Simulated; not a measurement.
# Ti6Be2, PBE: a self-consistent calculation at fixed positions

Program: an electronic-structure code (development build), plane waves with its own PAW datasets. The cell is disordered. It was generated, and needn't be a real material.

## Input

Lengths are in Å, energies in eV and positions fractional. Keys for the starting density, mixing and convergence are left out.

```yaml
crystal:
  lattice:
    - [4.577714, 0.868242, 0.057254]
    - [-1.148815, 4.338492, -0.520775]
    - [0.581879, -0.867861, 4.862368]
  atoms:
    - { symbol: Ti, position: [0.309662, 0.182095, 0.665533] }
    - { symbol: Ti, position: [0.109554, 0.693747, 0.739338] }
    - { symbol: Ti, position: [0.37179, 0.396796, 0.260904] }
    - { symbol: Ti, position: [0.861969, 0.692928, 0.201033] }
    - { symbol: Ti, position: [0.848708, 0.26034, 0.403377] }
    - { symbol: Ti, position: [0.714436, 0.062994, 0.900361] }
    - { symbol: Be, position: [0.411061, 0.749556, 0.055109] }
    - { symbol: Be, position: [0.662966, 0.496634, 0.814487] }
kpoints:
  mp_grid: { grid: [4, 4, 4], shift: [0.5, 0.0, 0.5] }
magnetization:
  spin_polarized: false
scf:
  occupations: { method: fermi_dirac }
  lower_state_search: "off"
hamiltonian:
  pseudopotentials: { kind: paw }
  xc: pbe
basis:
  ecutwfc: 420
```

## Result

- Free energy: -15176.4592 eV per cell, -1897.0574 eV per atom (its zero depends on the PAW datasets)
- Energy extrapolated to zero smearing: -15176.3336 eV per cell
- Valence electrons: 76
- k-points at the start of the run: 32
- Spin: not polarised

Electrons near each atom are the smooth valence density's integral over a sphere (radii in Å: Ti 1.40, Be 1.31). The spheres may overlap, only waves up to 11 Å⁻¹ are summed, and the values aren't ionic charges.

| Atom | Electrons |
|---|---|
| Ti 1 | 11.48 |
| Ti 2 | 11.69 |
| Ti 3 | 11.50 |
| Ti 4 | 11.53 |
| Ti 5 | 11.68 |
| Ti 6 | 11.60 |
| Be 7 | 2.81 |
| Be 8 | 3.27 |

Long-wave Fourier components of the smooth valence density, as its integral over the cell times exp(-iG·r), in electrons:

| h k l | d, Å | Re | Im |
|---|---|---|---|
| 0 0 1 | 4.715 | -1.55 | 0.10 |
| 1 0 0 | 4.634 | 5.09 | 3.04 |
| 0 1 0 | 4.291 | -3.41 | -8.29 |
| 0 1 -1 | 3.804 | 5.87 | -2.20 |
| 1 0 1 | 3.438 | 6.75 | 7.73 |
| 1 -1 0 | 3.222 | -1.02 | -4.73 |
| 1 0 -1 | 3.186 | -12.6 | 6.64 |
| 1 -1 1 | 3.099 | 2.81 | -8.41 |
| 1 1 0 | 3.079 | -3.31 | 18.2 |
| 1 1 -1 | 2.804 | 1.71 | 8.95 |
| 0 1 1 | 2.779 | 2.46 | 20.4 |
| 1 1 1 | 2.400 | -4.58 | 7.02 |
| 0 1 -2 | 2.398 | 1.47 | -9.75 |
| 1 -1 -1 | 2.367 | -1.87 | 11.1 |

This state isn't known to be the ground state.
